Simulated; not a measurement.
# DyF, a composed functional: a self-consistent calculation at fixed positions

Program: an electronic-structure code (development build), plane waves with its own PAW datasets. The cell is a known structure type with other elements put in, at an estimated volume. It was generated, and needn't be a real material.

## Input

Lengths are in Å, energies in eV and positions fractional. Keys for the starting density, mixing and convergence are left out.

```yaml
crystal:
  lattice:
    - [0.0, 2.551952, 2.551952]
    - [2.551952, 0.0, 2.551952]
    - [2.551952, 2.551952, 0.0]
  atoms:
    - { symbol: Dy, position: [0.0, 0.0, 0.0], spin: 5.0 }
    - { symbol: F, position: [0.5, 0.5, 0.5], spin: 0.0 }
kpoints:
  mp_grid: { grid: [4, 4, 4], shift: [0, 0, 0] }
magnetization:
  spin_polarized: true
scf:
  occupations: { method: fermi_dirac }
hamiltonian:
  pseudopotentials: { kind: paw }
  xc: { exchange: pbe, correlation: pbe, exx: { coeff: 0.095 } }
basis:
  ecutwfc: 420
```

## Result

The hybrid ran on the mesh above. Its free energy and density were then corrected to a 6×6×6 mesh, by adding the change that a PBE run showed between the two meshes.

- Free energy: -11414.4444 eV per cell, -5707.2222 eV per atom (its zero depends on the PAW datasets)
- Valence electrons: 27
- Spin: collinear
- Total spin moment of the cell: about 5.0 μB

Electrons near each atom are the smooth valence density's integral over a sphere (radii in Å: Dy 1.40, F 0.96). The spheres may overlap, only waves up to 11 Å⁻¹ are summed, and the values aren't ionic charges. The spin moments are the program's own, from other spheres that don't overlap.

| Atom | Electrons | Spin moment, μB |
|---|---|---|
| Dy 1 | 17.92 | 4.44 |
| F 2 | 6.72 | 0.02 |

Long-wave Fourier components of the smooth valence density, as its integral over the cell times exp(-iG·r), in electrons:

| h k l | d, Å | Re | Im |
|---|---|---|---|
| 0 0 1 | 2.947 | 7.16 | 0.00 |
| 0 1 0 | 2.947 | 7.15 | 0.00 |
| 1 0 0 | 2.947 | 7.15 | 0.00 |
| 1 1 1 | 2.947 | 7.16 | 0.00 |
| 0 1 1 | 2.552 | 16.1 | 0.00 |
| 1 0 1 | 2.552 | 16.1 | 0.00 |
| 1 1 0 | 2.552 | 16.1 | 0.00 |
| 0 1 -1 | 1.804 | 11.1 | 0.00 |
| 1 0 -1 | 1.804 | 11.1 | 0.00 |
| 1 1 2 | 1.804 | 11.1 | 0.00 |
| 1 2 1 | 1.804 | 11.1 | 0.00 |
| 1 -1 0 | 1.804 | 11.1 | 0.00 |
| 2 1 1 | 1.804 | 11.1 | 0.00 |
| 0 1 2 | 1.539 | 3.05 | 0.00 |

This state isn't known to be the ground state. An open f shell has many self-consistent states, and a run often ends in a higher one.
